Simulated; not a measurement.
# BrNC7H4, r2SCAN: a self-consistent calculation at fixed positions

Program: an electronic-structure code (development build), plane waves with its own PAW datasets. The cell is strained, with displaced atoms. It was generated, and needn't be a real material.

## Input

Lengths are in Å, energies in eV and positions fractional. Keys for the starting density, mixing and convergence are left out.

```yaml
crystal:
  lattice:
    - [4.652375, 4.219773, -0.072779]
    - [4.760176, -4.339876, 0.028217]
    - [0.041513, 0.048552, -4.229761]
  atoms:
    - { symbol: Br, position: [0.252332, 0.266614, 0.007591] }
    - { symbol: "N", position: [0.594807, 0.580576, 0.20267] }
    - { symbol: C, position: [0.087111, 0.09182, 0.78784] }
    - { symbol: C, position: [0.179689, 0.884597, 0.708041] }
    - { symbol: C, position: [0.861018, 0.135924, 0.735275] }
    - { symbol: H, position: [0.302495, 0.826037, 0.800973] }
    - { symbol: H, position: [0.835433, 0.324168, 0.784847] }
    - { symbol: C, position: [0.021285, 0.739151, 0.530619] }
    - { symbol: C, position: [0.75451, 0.02727, 0.561124] }
    - { symbol: H, position: [0.06166, 0.573519, 0.476806] }
    - { symbol: H, position: [0.594283, 0.110533, 0.48013] }
    - { symbol: C, position: [0.828516, 0.839398, 0.486984] }
    - { symbol: C, position: [0.676585, 0.691951, 0.32768] }
kpoints:
  mp_grid: { grid: [3, 3, 4], shift: [0.0, 0.0, 0.0] }
magnetization:
  spin_polarized: false
scf:
  occupations: { method: fermi_dirac, width: 0.1469 }
  lower_state_search: "off"
hamiltonian:
  pseudopotentials: { kind: paw }
  xc: r2scan
basis:
  ecutwfc: 500
```

## Result

- Free energy: -4997.6639 eV per cell, -384.4357 eV per atom (its zero depends on the PAW datasets)
- Energy extrapolated to zero smearing: -4997.6639 eV per cell
- Valence electrons: 44
- k-points at the start of the run: 19
- Spin: not polarised

Electrons near each atom are the smooth valence density's integral over a sphere (radii in Å: Br 1.40, N 1.02, C 1.06, H 0.66). The spheres may overlap, only waves up to 11 Å⁻¹ are summed, and the values aren't ionic charges.

| Atom | Electrons |
|---|---|
| Br 1 | 6.25 |
| N 2 | 5.53 |
| C 3 | 4.41 |
| C 4 | 4.46 |
| C 5 | 4.76 |
| H 6 | 1.11 |
| H 7 | 0.73 |
| C 8 | 4.46 |
| C 9 | 5.12 |
| H 10 | 0.85 |
| H 11 | 0.79 |
| C 12 | 4.95 |
| C 13 | 5.14 |

Long-wave Fourier components of the smooth valence density, as its integral over the cell times exp(-iG·r), in electrons:

| h k l | d, Å | Re | Im |
|---|---|---|---|
| 0 1 0 | 6.412 | 6.99 | 3.25 |
| 1 0 0 | 6.251 | 6.72 | 3.89 |
| 1 1 0 | 4.705 | 2.19 | -0.40 |
| 1 -1 0 | 4.278 | 12.1 | 0.48 |
| 0 0 1 | 4.229 | -5.86 | 4.78 |
| 1 0 1 | 3.547 | 0.44 | 0.89 |
| 0 1 -1 | 3.542 | -10.0 | -19.8 |
| 0 1 1 | 3.518 | 0.53 | 1.69 |
| 1 0 -1 | 3.459 | -9.08 | -17.8 |
| 0 2 0 | 3.206 | -3.44 | -5.28 |
| 1 1 1 | 3.169 | -2.84 | -1.23 |
| 2 0 0 | 3.126 | -5.57 | -5.23 |
| 1 1 -1 | 3.122 | 0.77 | -14.7 |
| 1 -1 1 | 3.043 | 2.22 | -5.28 |

This state isn't known to be the ground state.
